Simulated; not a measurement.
# Tl3Se2O8H, a composed functional: a self-consistent calculation at fixed positions

Program: an electronic-structure code (development build), plane waves with its own PAW datasets. The cell is a known structure type with other elements put in, then strained and with its atoms displaced. It was generated, and needn't be a real material.

## Input

Lengths are in Å, energies in eV and positions fractional. Keys for the starting density, mixing and convergence are left out.

```yaml
crystal:
  lattice:
    - [4.895062, 2.876731, -0.006541]
    - [4.889645, -2.867492, -0.00577]
    - [2.902157, 0.003675, -7.045945]
  atoms:
    - { symbol: Tl, position: [0.000871, 0.0143, 0.99197] }
    - { symbol: Tl, position: [0.183765, 0.213789, 0.381548] }
    - { symbol: Tl, position: [0.814921, 0.785451, 0.616067] }
    - { symbol: Se, position: [0.42024, 0.416362, 0.765538] }
    - { symbol: Se, position: [0.561198, 0.556871, 0.239836] }
    - { symbol: O, position: [0.674305, 0.290541, 0.312941] }
    - { symbol: O, position: [0.700592, 0.326916, 0.69026] }
    - { symbol: O, position: [0.321494, 0.705772, 0.683139] }
    - { symbol: O, position: [0.265664, 0.67851, 0.326785] }
    - { symbol: O, position: [0.370679, 0.400936, 0.97366] }
    - { symbol: O, position: [0.600313, 0.601571, 0.023535] }
    - { symbol: O, position: [0.275057, 0.327676, 0.725499] }
    - { symbol: O, position: [0.716321, 0.692391, 0.285732] }
    - { symbol: H, position: [0.506015, 0.518128, 0.98091] }
kpoints:
  mp_grid: { grid: [4, 4, 3], shift: [0.0, 0.0, 0.0] }
magnetization:
  spin_polarized: false
scf:
  occupations: { method: fermi_dirac, width: 0.0995 }
  lower_state_search: "off"
hamiltonian:
  pseudopotentials: { kind: paw }
  xc:
    exchange: { pbe: { weight: 1.0, kappa: 1.111, mu: 0.2508 } }
    correlation: pbe
basis:
  ecutwfc: 420
```

## Result

- Free energy: -50052.5432 eV per cell, -3575.1817 eV per atom (its zero depends on the PAW datasets)
- Energy extrapolated to zero smearing: -50052.5432 eV per cell
- Valence electrons: 120
- k-points at the start of the run: 26
- Spin: not polarised

Electrons near each atom are the smooth valence density's integral over a sphere (radii in Å: Tl 1.40, Se 1.40, O 0.95, H 0.66). The spheres may overlap, only waves up to 11 Å⁻¹ are summed, and the values aren't ionic charges.

| Atom | Electrons |
|---|---|
| Tl 1 | 11.14 |
| Tl 2 | 11.16 |
| Tl 3 | 11.15 |
| Se 4 | 23.63 |
| Se 5 | 21.84 |
| O 6 | 6.67 |
| O 7 | 6.40 |
| O 8 | 6.27 |
| O 9 | 6.13 |
| O 10 | 6.19 |
| O 11 | 6.19 |
| O 12 | 6.77 |
| O 13 | 5.90 |
| H 14 | 1.05 |

Long-wave Fourier components of the smooth valence density, as its integral over the cell times exp(-iG·r), in electrons:

| h k l | d, Å | Re | Im |
|---|---|---|---|
| 0 0 1 | 7.042 | -2.58 | 0.92 |
| 1 0 0 | 4.852 | -23.9 | -2.54 |
| 0 1 0 | 4.845 | -31.2 | -2.31 |
| 1 1 1 | 4.710 | -12.2 | -2.30 |
| 1 1 0 | 4.521 | 25.4 | 2.90 |
| 1 0 1 | 4.444 | 6.68 | -0.45 |
| 0 1 1 | 4.438 | 7.34 | -1.99 |
| 1 0 -1 | 3.660 | -13.3 | -0.97 |
| 0 1 -1 | 3.658 | -9.34 | -2.12 |
| 0 0 2 | 3.521 | -25.7 | 2.99 |
| 1 1 2 | 3.501 | -7.78 | -2.97 |
| 1 1 -1 | 3.278 | 39.8 | 0.96 |
| 1 0 2 | 3.176 | 40.0 | 0.79 |
| 0 1 2 | 3.174 | 42.0 | 1.90 |

This state isn't known to be the ground state.
